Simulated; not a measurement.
# CdN3O6Rb, PBEsol: a self-consistent calculation at fixed positions

Program: an electronic-structure code (development build), plane waves with its own PAW datasets. The cell is a slab in vacuum. It was generated, and needn't be a real material.

## Input

Lengths are in Å, energies in eV and positions fractional. Keys for the starting density, mixing and convergence are left out.

```yaml
crystal:
  lattice:
    - [5.254371, 0.0, 0.0]
    - [-0.090122, 5.304643, 0.0]
    - [0.0, 0.0, 12.746649]
  atoms:
    - { symbol: Cd, position: [0.010505, 0.007854, 0.279011] }
    - { symbol: "N", position: [0.458876, 0.017637, 0.302766] }
    - { symbol: "N", position: [0.063082, 0.460691, 0.285925] }
    - { symbol: "N", position: [0.032025, 0.079019, 0.044556] }
    - { symbol: O, position: [0.583795, 0.831653, 0.298638] }
    - { symbol: O, position: [0.063527, 0.586456, 0.203149] }
    - { symbol: O, position: [0.833159, 0.060151, 0.097151] }
    - { symbol: O, position: [0.570743, 0.227259, 0.300116] }
    - { symbol: O, position: [0.053285, 0.577875, 0.366145] }
    - { symbol: O, position: [0.221422, 0.069937, 0.098704] }
    - { symbol: Rb, position: [0.544248, 0.552276, 0.08223] }
kpoints:
  mp_grid: { grid: [4, 4, 1], shift: [0.0, 0.0, 0.0] }
magnetization:
  spin_polarized: false
scf:
  occupations: { method: cold, width: 0.0209 }
  lower_state_search: "off"
hamiltonian:
  pseudopotentials: { kind: paw }
  xc: pbesol
basis:
  ecutwfc: 420
```

## Result

- Free energy: -15893.3502 eV per cell, -1444.8500 eV per atom (its zero depends on the PAW datasets)
- Energy extrapolated to zero smearing: -15893.3502 eV per cell
- Valence electrons: 80
- k-points at the start of the run: 10
- Spin: not polarised

Electrons near each atom are the smooth valence density's integral over a sphere (radii in Å: Cd 1.40, N 1.02, O 0.95, Rb 1.40). The spheres may overlap, only waves up to 11 Å⁻¹ are summed, and the values aren't ionic charges.

| Atom | Electrons |
|---|---|
| Cd 1 | 18.58 |
| N 2 | 6.26 |
| N 3 | 6.24 |
| N 4 | 6.19 |
| O 5 | 6.06 |
| O 6 | 5.97 |
| O 7 | 5.97 |
| O 8 | 5.93 |
| O 9 | 6.03 |
| O 10 | 6.03 |
| Rb 11 | 7.43 |

Long-wave Fourier components of the smooth valence density, as its integral over the cell times exp(-iG·r), in electrons:

| h k l | d, Å | Re | Im |
|---|---|---|---|
| 0 0 1 | 12.747 | 9.60 | -62.1 |
| 0 0 2 | 6.373 | -27.5 | 0.81 |
| 0 1 0 | 5.305 | 18.7 | -1.98 |
| 1 0 0 | 5.254 | 19.0 | -2.39 |
| 0 1 1 | 4.897 | 3.52 | -19.2 |
| 0 1 -1 | 4.897 | 4.15 | 11.6 |
| 1 0 1 | 4.857 | -2.07 | -15.8 |
| 1 0 -1 | 4.857 | 1.90 | 16.2 |
| 0 0 3 | 4.249 | 22.4 | 6.63 |
| 0 1 2 | 4.077 | -12.3 | -1.86 |
| 0 1 -2 | 4.077 | -6.97 | -2.29 |
| 1 0 2 | 4.054 | -10.7 | 2.52 |
| 1 0 -2 | 4.054 | -10.4 | -0.25 |
| 1 -1 0 | 3.765 | 9.03 | 2.16 |

This state isn't known to be the ground state.
